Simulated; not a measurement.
# PCuHf, r2SCAN0: a self-consistent calculation at fixed positions

Program: an electronic-structure code (development build), plane waves with its own PAW datasets. The cell is strained, with displaced atoms. It was generated, and needn't be a real material.

## Input

Lengths are in Å, energies in eV and positions fractional. Keys for the starting density, mixing and convergence are left out.

```yaml
crystal:
  lattice:
    - [1.881807, 3.274611, 0.021127]
    - [-1.910835, 3.291371, -0.02158]
    - [0.069247, -0.000424, 6.16976]
  atoms:
    - { symbol: P, position: [0.343815, 0.356462, 0.235341] }
    - { symbol: Cu, position: [0.245734, 0.373301, 0.641715], spin: 1.0 }
    - { symbol: Hf, position: [0.987261, 0.958297, 0.057571] }
kpoints:
  mp_grid: { grid: [3, 3, 2], shift: [0, 0, 0] }
magnetization:
  spin_polarized: true
scf:
  occupations: { method: fermi_dirac }
hamiltonian:
  pseudopotentials: { kind: paw }
  xc: r2scan0
basis:
  ecutwfc: 500
```

## Result

The hybrid ran on the mesh above. Its free energy and density were then corrected to a 6×6×3 mesh, by adding the change that an r2SCAN run showed between the two meshes.

- Free energy: -23115.7743 eV per cell, -7705.2581 eV per atom (its zero depends on the PAW datasets)
- Valence electrons: 50
- k-points at the start of the run: 10
- Spin: collinear, with every site's spin moment under 0.01 μB

Electrons near each atom are the smooth valence density's integral over a sphere (radii in Å: P 1.39, Cu 1.40, Hf 1.40). The spheres may overlap, only waves up to 11 Å⁻¹ are summed, and the values aren't ionic charges.

| Atom | Electrons |
|---|---|
| P 1 | 4.99 |
| Cu 2 | 18.13 |
| Hf 3 | 23.96 |

Long-wave Fourier components of the smooth valence density, as its integral over the cell times exp(-iG·r), in electrons:

| h k l | d, Å | Re | Im |
|---|---|---|---|
| 0 0 1 | 6.169 | 10.9 | 1.61 |
| 0 1 0 | 3.296 | 5.51 | -7.84 |
| 1 1 0 | 3.283 | 5.39 | 18.6 |
| 1 0 0 | 3.271 | 17.3 | -15.5 |
| 0 0 2 | 3.084 | 8.11 | -26.6 |
| 0 1 -1 | 2.931 | 13.3 | 23.1 |
| 1 0 1 | 2.913 | 25.8 | 5.37 |
| 1 1 1 | 2.898 | 17.5 | -14.0 |
| 1 1 -1 | 2.898 | 25.4 | 12.8 |
| 0 1 1 | 2.884 | 29.6 | -2.29 |
| 1 0 -1 | 2.867 | 5.02 | 14.8 |
| 0 1 -2 | 2.274 | 19.0 | 5.26 |
| 1 0 2 | 2.266 | -1.02 | -5.39 |
| 1 1 2 | 2.248 | 23.6 | 1.35 |

This state isn't known to be the ground state.
